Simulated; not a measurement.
# ZnPtC6N6, r2SCAN: a self-consistent calculation at fixed positions

Program: an electronic-structure code (development build), plane waves with its own PAW datasets. The cell is strained, with displaced atoms. It was generated, and needn't be a real material.

## Input

Lengths are in Å, energies in eV and positions fractional. Keys for the starting density, mixing and convergence are left out.

```yaml
crystal:
  lattice:
    - [-0.01944661, 5.17713334, 5.17973868]
    - [5.20176338, -0.00154631, 5.16183838]
    - [5.16796512, 5.12543479, 0.03225194]
  atoms:
    - { symbol: Zn, position: [0.50046891, 0.49613252, 0.50432903] }
    - { symbol: Pt, position: [0.99753661, 0.00185311, 0.99742808] }
    - { symbol: C, position: [0.19247788, 0.19286792, 0.80674756] }
    - { symbol: C, position: [0.80476861, 0.80998988, 0.19248055] }
    - { symbol: C, position: [0.80789524, 0.19311266, 0.19802623] }
    - { symbol: C, position: [0.19522009, 0.80632503, 0.80378618] }
    - { symbol: C, position: [0.19387853, 0.80705379, 0.19338132] }
    - { symbol: C, position: [0.80776826, 0.19043246, 0.80548187] }
    - { symbol: "N", position: [0.294248, 0.29654118, 0.70289526] }
    - { symbol: "N", position: [0.70257583, 0.70422188, 0.29496688] }
    - { symbol: "N", position: [0.70222763, 0.29996395, 0.29729088] }
    - { symbol: "N", position: [0.29526277, 0.70345592, 0.70302384] }
    - { symbol: "N", position: [0.29592087, 0.70465304, 0.29784333] }
    - { symbol: "N", position: [0.69837395, 0.298522, 0.70166538] }
kpoints:
  mp_grid: { grid: [3, 3, 3], shift: [0.0, 0.5, 0.0] }
magnetization:
  spin_polarized: false
scf:
  occupations: { method: fermi_dirac }
  lower_state_search: "off"
hamiltonian:
  pseudopotentials: { kind: paw }
  xc: r2scan
basis:
  ecutwfc: 500
```

## Result

- Free energy: -19674.2607 eV per cell, -1405.3043 eV per atom (its zero depends on the PAW datasets)
- Energy extrapolated to zero smearing: -19674.2607 eV per cell
- Valence electrons: 84
- k-points at the start of the run: 14
- Spin: not polarised

Electrons near each atom are the smooth valence density's integral over a sphere (radii in Å: Zn 1.40, Pt 1.40, C 1.06, N 1.02). The spheres may overlap, only waves up to 11 Å⁻¹ are summed, and the values aren't ionic charges.

| Atom | Electrons |
|---|---|
| Zn 1 | 11.62 |
| Pt 2 | 17.89 |
| C 3 | 5.13 |
| C 4 | 5.08 |
| C 5 | 5.03 |
| C 6 | 5.10 |
| C 7 | 5.08 |
| C 8 | 4.97 |
| N 9 | 5.62 |
| N 10 | 5.58 |
| N 11 | 5.58 |
| N 12 | 5.62 |
| N 13 | 5.60 |
| N 14 | 5.52 |

Long-wave Fourier components of the smooth valence density, as its integral over the cell times exp(-iG·r), in electrons:

| h k l | d, Å | Re | Im |
|---|---|---|---|
| 1 0 0 | 6.001 | 3.93 | 0.15 |
| 0 1 0 | 5.973 | 4.06 | -0.36 |
| 1 1 1 | 5.971 | 3.55 | 0.30 |
| 0 0 1 | 5.921 | 3.75 | 0.51 |
| 0 1 1 | 5.194 | 43.5 | 0.14 |
| 1 1 0 | 5.154 | 43.4 | 0.23 |
| 1 0 1 | 5.152 | 43.5 | 0.21 |
| 1 -1 0 | 3.677 | 14.0 | 0.08 |
| 1 2 1 | 3.664 | 13.8 | 0.43 |
| 2 1 1 | 3.662 | 13.9 | -0.11 |
| 1 0 -1 | 3.654 | 13.7 | 0.21 |
| 1 1 2 | 3.639 | 13.8 | 0.34 |
| 0 1 -1 | 3.626 | 13.8 | 0.25 |
| 1 -1 -1 | 3.137 | 3.23 | 0.15 |

This state isn't known to be the ground state.
